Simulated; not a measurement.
# O8Sn8, r2SCAN: a self-consistent calculation at fixed positions

Program: an electronic-structure code (development build), plane waves with its own PAW datasets. The cell is a slab in vacuum. It was generated, and needn't be a real material.

## Input

Lengths are in Å, energies in eV and positions fractional. Keys for the starting density, mixing and convergence are left out.

```yaml
crystal:
  lattice:
    - [4.948911, 0.0, 0.0]
    - [-0.041181, -3.903438, 0.0]
    - [0.0, 0.0, 30.58669209]
  atoms:
    - { symbol: O, position: [0.976398, 0.017647, 0.34009154] }
    - { symbol: O, position: [0.952088, 0.038935, 0.47397268] }
    - { symbol: O, position: [0.917959, 0.064384, 0.59954488] }
    - { symbol: O, position: [0.86645, 0.102896, 0.72147628] }
    - { symbol: O, position: [0.983468, 0.500553, 0.28197402] }
    - { symbol: O, position: [0.950075, 0.528473, 0.40654523] }
    - { symbol: O, position: [0.929116, 0.549721, 0.53594107] }
    - { symbol: O, position: [0.899466, 0.565521, 0.66153878] }
    - { symbol: Sn, position: [0.253763, 0.995196, 0.27789864] }
    - { symbol: Sn, position: [0.164375, 0.02309, 0.41297211] }
    - { symbol: Sn, position: [0.165272, 0.053117, 0.53501492] }
    - { symbol: Sn, position: [0.137899, 0.066709, 0.66169016] }
    - { symbol: Sn, position: [0.743696, 0.499764, 0.34749305] }
    - { symbol: Sn, position: [0.669465, 0.531816, 0.46889037] }
    - { symbol: Sn, position: [0.669253, 0.558408, 0.59973538] }
    - { symbol: Sn, position: [0.678674, 0.581571, 0.72210137] }
kpoints:
  mp_grid: { grid: [4, 5, 1], shift: [0.0, 0.5, 0.0] }
magnetization:
  spin_polarized: false
scf:
  occupations: { method: fermi_dirac, width: 0.0261 }
  lower_state_search: "off"
hamiltonian:
  pseudopotentials: { kind: paw }
  xc: r2scan
efield:
  axis: 3
  dipole_correction: true
basis:
  ecutwfc: 500
```

## Result

- Free energy: -52855.5235 eV per cell, -3303.4702 eV per atom (its zero depends on the PAW datasets)
- Energy extrapolated to zero smearing: -52855.5235 eV per cell
- Valence electrons: 160
- k-points at the start of the run: 11
- Spin: not polarised

Electrons near each atom are the smooth valence density's integral over a sphere (radii in Å: O 0.95, Sn 1.40). The spheres may overlap, only waves up to 11 Å⁻¹ are summed, and the values aren't ionic charges.

| Atom | Electrons |
|---|---|
| O 1 | 5.63 |
| O 2 | 5.70 |
| O 3 | 5.68 |
| O 4 | 5.66 |
| O 5 | 5.53 |
| O 6 | 5.73 |
| O 7 | 5.64 |
| O 8 | 5.72 |
| Sn 9 | 11.92 |
| Sn 10 | 12.16 |
| Sn 11 | 12.13 |
| Sn 12 | 12.13 |
| Sn 13 | 12.18 |
| Sn 14 | 11.97 |
| Sn 15 | 12.09 |
| Sn 16 | 12.18 |

Long-wave Fourier components of the smooth valence density, as its integral over the cell times exp(-iG·r), in electrons:

| h k l | d, Å | Re | Im |
|---|---|---|---|
| 0 0 1 | 30.587 | -101 | 2.31 |
| 0 0 2 | 15.293 | -1.97 | -1.39 |
| 0 0 3 | 10.196 | 33.8 | -1.61 |
| 0 0 4 | 7.647 | 2.20 | 3.26 |
| 0 0 5 | 6.117 | -20.8 | -2.49 |
| 0 0 6 | 5.098 | -2.89 | 1.03 |
| 1 0 0 | 4.949 | 40.7 | 18.6 |
| 1 0 1 | 4.885 | -45.1 | -16.1 |
| 1 0 -1 | 4.885 | -10.8 | -7.52 |
| 1 0 2 | 4.708 | 6.76 | 0.87 |
| 1 0 -2 | 4.708 | -1.21 | -3.10 |
| 1 0 3 | 4.452 | 25.7 | 9.00 |
| 1 0 -3 | 4.452 | -3.45 | 5.87 |
| 0 0 7 | 4.370 | 17.5 | -0.35 |

This state isn't known to be the ground state.
